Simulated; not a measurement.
# Ti4Zr6Ga6, BLYP: a self-consistent calculation at fixed positions

Program: an electronic-structure code (development build), plane waves with its own PAW datasets. The cell is disordered. It was generated, and needn't be a real material.

## Input

Lengths are in Å, energies in eV and positions fractional. Keys for the starting density, mixing and convergence are left out.

```yaml
crystal:
  lattice:
    - [6.976265, -0.052974, -0.533701]
    - [0.507711, 6.479434, -0.04985]
    - [0.341244, -0.461488, 6.753331]
  atoms:
    - { symbol: Ti, position: [0.658185, 0.510048, 0.809777] }
    - { symbol: Ti, position: [0.750299, 0.027606, 0.12786] }
    - { symbol: Ti, position: [0.468959, 0.158759, 0.848942] }
    - { symbol: Ti, position: [0.065457, 0.149644, 0.355743] }
    - { symbol: Zr, position: [0.346925, 0.835664, 0.062643] }
    - { symbol: Zr, position: [0.975053, 0.586109, 0.579077] }
    - { symbol: Zr, position: [0.459896, 0.02915, 0.445981] }
    - { symbol: Zr, position: [0.990854, 0.631308, 0.017329] }
    - { symbol: Zr, position: [0.667693, 0.647528, 0.288351] }
    - { symbol: Zr, position: [0.846121, 0.014709, 0.717249] }
    - { symbol: Ga, position: [0.113095, 0.27764, 0.808212] }
    - { symbol: Ga, position: [0.218441, 0.904407, 0.700174] }
    - { symbol: Ga, position: [0.485882, 0.315652, 0.198408] }
    - { symbol: Ga, position: [0.727195, 0.302981, 0.475546] }
    - { symbol: Ga, position: [0.300906, 0.554921, 0.768653] }
    - { symbol: Ga, position: [0.23903, 0.550731, 0.306728] }
kpoints:
  mp_grid: { grid: [3, 3, 3], shift: [0.5, 0.0, 0.0] }
magnetization:
  spin_polarized: false
scf:
  occupations: { method: fermi_dirac }
  lower_state_search: "off"
hamiltonian:
  pseudopotentials: { kind: paw }
  xc: blyp
basis:
  ecutwfc: 420
```

## Result

- Free energy: -57953.9966 eV per cell, -3622.1248 eV per atom (its zero depends on the PAW datasets)
- Energy extrapolated to zero smearing: -57953.7044 eV per cell
- Valence electrons: 198
- k-points at the start of the run: 14
- Spin: not polarised

Electrons near each atom are the smooth valence density's integral over a sphere (radii in Å: Ti 1.40, Zr 1.40, Ga 1.40). The spheres may overlap, only waves up to 11 Å⁻¹ are summed, and the values aren't ionic charges.

| Atom | Electrons |
|---|---|
| Ti 1 | 10.91 |
| Ti 2 | 10.95 |
| Ti 3 | 11.17 |
| Ti 4 | 10.77 |
| Zr 5 | 10.32 |
| Zr 6 | 10.43 |
| Zr 7 | 10.37 |
| Zr 8 | 10.29 |
| Zr 9 | 10.33 |
| Zr 10 | 10.25 |
| Ga 11 | 12.45 |
| Ga 12 | 12.58 |
| Ga 13 | 12.58 |
| Ga 14 | 12.62 |
| Ga 15 | 12.62 |
| Ga 16 | 12.35 |

Long-wave Fourier components of the smooth valence density, as its integral over the cell times exp(-iG·r), in electrons:

| h k l | d, Å | Re | Im |
|---|---|---|---|
| 1 0 0 | 6.978 | -6.37 | -9.98 |
| 0 0 1 | 6.759 | -2.75 | 9.10 |
| 0 1 0 | 6.467 | -7.86 | -11.3 |
| 1 1 0 | 4.916 | 7.41 | 11.4 |
| 1 0 -1 | 4.905 | -20.9 | -19.8 |
| 0 1 -1 | 4.845 | -0.01 | 7.92 |
| 1 0 1 | 4.806 | 3.31 | 8.65 |
| 1 -1 0 | 4.587 | -14.8 | -5.34 |
| 0 1 1 | 4.518 | -0.26 | 10.2 |
| 1 1 -1 | 4.110 | -13.9 | 10.3 |
| 1 -1 1 | 3.861 | 13.0 | 0.40 |
| 1 1 1 | 3.854 | 2.72 | 13.4 |
| 1 -1 -1 | 3.733 | 0.57 | 4.66 |
| 2 0 0 | 3.489 | -12.2 | -6.96 |

This state isn't known to be the ground state.
